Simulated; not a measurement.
# KSc2PS4, r2SCAN: a self-consistent calculation at fixed positions

Program: an electronic-structure code (development build), plane waves with its own PAW datasets. The cell is a known structure type with other elements put in, at an estimated volume. It was generated, and needn't be a real material.

## Input

Lengths are in Å, energies in eV and positions fractional. Keys for the starting density, mixing and convergence are left out.

```yaml
crystal:
  lattice:
    - [-3.368861, 3.368861, 4.140337]
    - [3.368861, -3.368861, 4.140337]
    - [3.368861, 3.368861, -4.140337]
  atoms:
    - { symbol: K, position: [0.5, 0.5, 0.0] }
    - { symbol: Sc, position: [0.75, 0.25, 0.5] }
    - { symbol: Sc, position: [0.25, 0.75, 0.5] }
    - { symbol: P, position: [0.0, 0.0, 0.0] }
    - { symbol: S, position: [0.32111, 0.32111, 0.36262] }
    - { symbol: S, position: [0.67889, 0.04151, 0.0] }
    - { symbol: S, position: [0.95849, 0.95849, 0.63738] }
    - { symbol: S, position: [0.04151, 0.67889, 0.0] }
kpoints:
  mp_grid: { grid: [4, 4, 4], shift: [0.5, 0.5, 0.5] }
magnetization:
  spin_polarized: false
scf:
  occupations: { method: fermi_dirac, width: 0.1276 }
  lower_state_search: "off"
hamiltonian:
  pseudopotentials: { kind: paw }
  xc: r2scan
total_charge: -1
basis:
  ecutwfc: 500
```

## Result

- Free energy: -10204.9235 eV per cell, -1275.6154 eV per atom (its zero depends on the PAW datasets)
- Energy extrapolated to zero smearing: -10204.7467 eV per cell
- Valence electrons: 61
- k-points at the start of the run: 11
- Spin: not polarised

Electrons near each atom are the smooth valence density's integral over a sphere (radii in Å: K 1.40, Sc 1.40, P 1.39, S 1.32). The spheres may overlap, only waves up to 11 Å⁻¹ are summed, and the values aren't ionic charges.

| Atom | Electrons |
|---|---|
| K 1 | 7.88 |
| Sc 2 | 9.56 |
| Sc 3 | 9.56 |
| P 4 | 5.51 |
| S 5 | 5.58 |
| S 6 | 5.58 |
| S 7 | 5.58 |
| S 8 | 5.58 |

Long-wave Fourier components of the smooth valence density, as its integral over the cell times exp(-iG·r), in electrons:

| h k l | d, Å | Re | Im |
|---|---|---|---|
| 1 0 -1 | 5.226 | 1.30 | 0.00 |
| 0 1 0 | 5.226 | 1.30 | 0.00 |
| 0 1 -1 | 5.226 | 1.30 | 0.00 |
| 1 0 0 | 5.226 | 1.30 | 0.00 |
| 1 -1 0 | 4.764 | -3.93 | 0.00 |
| 0 0 1 | 4.764 | -3.93 | 0.00 |
| 1 1 -1 | 4.140 | -9.57 | 0.00 |
| 1 -1 1 | 3.369 | 13.3 | 0.00 |
| 1 -1 -1 | 3.369 | 13.3 | 0.00 |
| 1 1 -2 | 3.125 | 19.6 | 9.24 |
| 2 0 -1 | 3.125 | 19.6 | -9.24 |
| 0 2 -1 | 3.125 | 19.6 | -9.24 |
| 1 1 0 | 3.125 | 19.6 | 9.24 |
| 0 1 1 | 2.832 | -5.00 | 5.05 |

This state isn't known to be the ground state.
